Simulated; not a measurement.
# O5Ti2B2, r2SCAN: a self-consistent calculation at fixed positions

Program: an electronic-structure code (development build), plane waves with its own PAW datasets. The cell is a crystal's, with a point defect. It was generated, and needn't be a real material.

## Input

Lengths are in Å, energies in eV and positions fractional. Keys for the starting density, mixing and convergence are left out.

```yaml
crystal:
  lattice:
    - [2.332451, 4.085635, 0.001754]
    - [-2.356945, 4.099777, 0.007929]
    - [0.001578, -2.722505, 5.015716]
  atoms:
    - { symbol: O, position: [0.539526, 0.942684, 0.721008] }
    - { symbol: O, position: [0.249366, 0.556603, 0.7549] }
    - { symbol: O, position: [0.076211, 0.751462, 0.250053] }
    - { symbol: O, position: [0.411653, 0.073279, 0.216927] }
    - { symbol: O, position: [0.797041, 0.46842, 0.26294] }
    - { symbol: Ti, position: [0.960054, 7.7e-05, 0.011729] }
    - { symbol: Ti, position: [0.456253, 0.532138, 0.487542] }
    - { symbol: B, position: [0.244164, 0.250444, 0.753518] }
    - { symbol: B, position: [0.719008, 0.731874, 0.224174] }
kpoints:
  mp_grid: { grid: [5, 5, 4], shift: [0.5, 0.0, 0.0] }
magnetization:
  spin_polarized: false
scf:
  occupations: { method: fermi_dirac, width: 0.0116 }
  lower_state_search: "off"
hamiltonian:
  pseudopotentials: { kind: paw }
  xc: r2scan
basis:
  ecutwfc: 500
```

## Result

- Free energy: -8170.1342 eV per cell, -907.7927 eV per atom (its zero depends on the PAW datasets)
- Energy extrapolated to zero smearing: -8170.1310 eV per cell
- Valence electrons: 60
- k-points at the start of the run: 51
- Spin: not polarised

Electrons near each atom are the smooth valence density's integral over a sphere (radii in Å: O 0.95, Ti 1.40, B 1.15). The spheres may overlap, only waves up to 11 Å⁻¹ are summed, and the values aren't ionic charges.

| Atom | Electrons |
|---|---|
| O 1 | 5.91 |
| O 2 | 5.84 |
| O 3 | 5.86 |
| O 4 | 5.79 |
| O 5 | 6.10 |
| Ti 6 | 11.28 |
| Ti 7 | 11.34 |
| B 8 | 3.78 |
| B 9 | 4.87 |

Long-wave Fourier components of the smooth valence density, as its integral over the cell times exp(-iG·r), in electrons:

| h k l | d, Å | Re | Im |
|---|---|---|---|
| 0 0 1 | 5.019 | 0.23 | -6.66 |
| 1 1 -1 | 3.947 | 4.74 | 3.56 |
| 0 1 0 | 3.941 | -0.41 | 6.96 |
| 1 0 0 | 3.917 | -3.23 | -4.36 |
| 1 1 0 | 3.599 | 6.79 | 4.94 |
| 0 1 -1 | 3.582 | 14.7 | -2.61 |
| 1 0 -1 | 3.574 | 8.94 | 8.89 |
| 0 1 1 | 2.771 | 14.4 | -1.31 |
| 1 1 -2 | 2.767 | 19.6 | -3.66 |
| 1 0 1 | 2.758 | 17.9 | -2.59 |
| 0 0 2 | 2.510 | -8.57 | -2.30 |
| 1 1 1 | 2.428 | -4.23 | 0.31 |
| 1 0 -2 | 2.420 | 2.02 | 1.69 |
| 0 1 -2 | 2.419 | 1.14 | 2.49 |

This state isn't known to be the ground state.
